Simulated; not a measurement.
# OsIr3, r2SCAN: a self-consistent calculation at fixed positions

Program: an electronic-structure code (development build), plane waves with its own PAW datasets. The cell is a known structure type with other elements put in, at an estimated volume. It was generated, and needn't be a real material.

## Input

Lengths are in Å, energies in eV and positions fractional. Keys for the starting density, mixing and convergence are left out.

```yaml
crystal:
  lattice:
    - [3.83590998, 0.0, 0.0]
    - [0.0, 3.83590998, 0.0]
    - [0.0, 0.0, 3.83590998]
  atoms:
    - { symbol: Os, position: [0.0, 0.0, 0.0] }
    - { symbol: Ir, position: [0.0, 0.5, 0.5] }
    - { symbol: Ir, position: [0.5, 0.0, 0.5] }
    - { symbol: Ir, position: [0.5, 0.5, 0.0] }
kpoints:
  mp_grid: { grid: [5, 5, 5], shift: [0.5, 0.5, 0.5] }
magnetization:
  spin_polarized: false
scf:
  occupations: { method: fermi_dirac }
  lower_state_search: "off"
hamiltonian:
  pseudopotentials: { kind: paw }
  xc: r2scan
basis:
  ecutwfc: 500
```

## Result

- Free energy: -47243.7786 eV per cell, -11810.9447 eV per atom (its zero depends on the PAW datasets)
- Energy extrapolated to zero smearing: -47243.7352 eV per cell
- Valence electrons: 67
- k-points at the start of the run: 10
- Spin: not polarised

Electrons near each atom are the smooth valence density's integral over a sphere (radii in Å: Os 1.40, Ir 1.40). The spheres may overlap, only waves up to 11 Å⁻¹ are summed, and the values aren't ionic charges.

| Atom | Electrons |
|---|---|
| Os 1 | 15.07 |
| Ir 2 | 16.26 |
| Ir 3 | 16.26 |
| Ir 4 | 16.26 |

Long-wave Fourier components of the smooth valence density, as its integral over the cell times exp(-iG·r), in electrons:

| h k l | d, Å | Re | Im |
|---|---|---|---|
| 0 0 1 | 3.836 | -0.93 | 0.00 |
| 0 1 0 | 3.836 | -0.93 | 0.00 |
| 1 0 0 | 3.836 | -0.93 | 0.00 |
| 0 1 1 | 2.712 | -0.81 | 0.00 |
| 0 1 -1 | 2.712 | -0.81 | 0.00 |
| 1 0 1 | 2.712 | -0.81 | 0.00 |
| 1 0 -1 | 2.712 | -0.81 | 0.00 |
| 1 1 0 | 2.712 | -0.81 | 0.00 |
| 1 -1 0 | 2.712 | -0.81 | 0.00 |
| 1 1 1 | 2.215 | 26.2 | 0.00 |
| 1 1 -1 | 2.215 | 26.2 | 0.00 |
| 1 -1 1 | 2.215 | 26.2 | 0.00 |
| 1 -1 -1 | 2.215 | 26.2 | 0.00 |
| 0 0 2 | 1.918 | 20.4 | 0.00 |

This state isn't known to be the ground state.
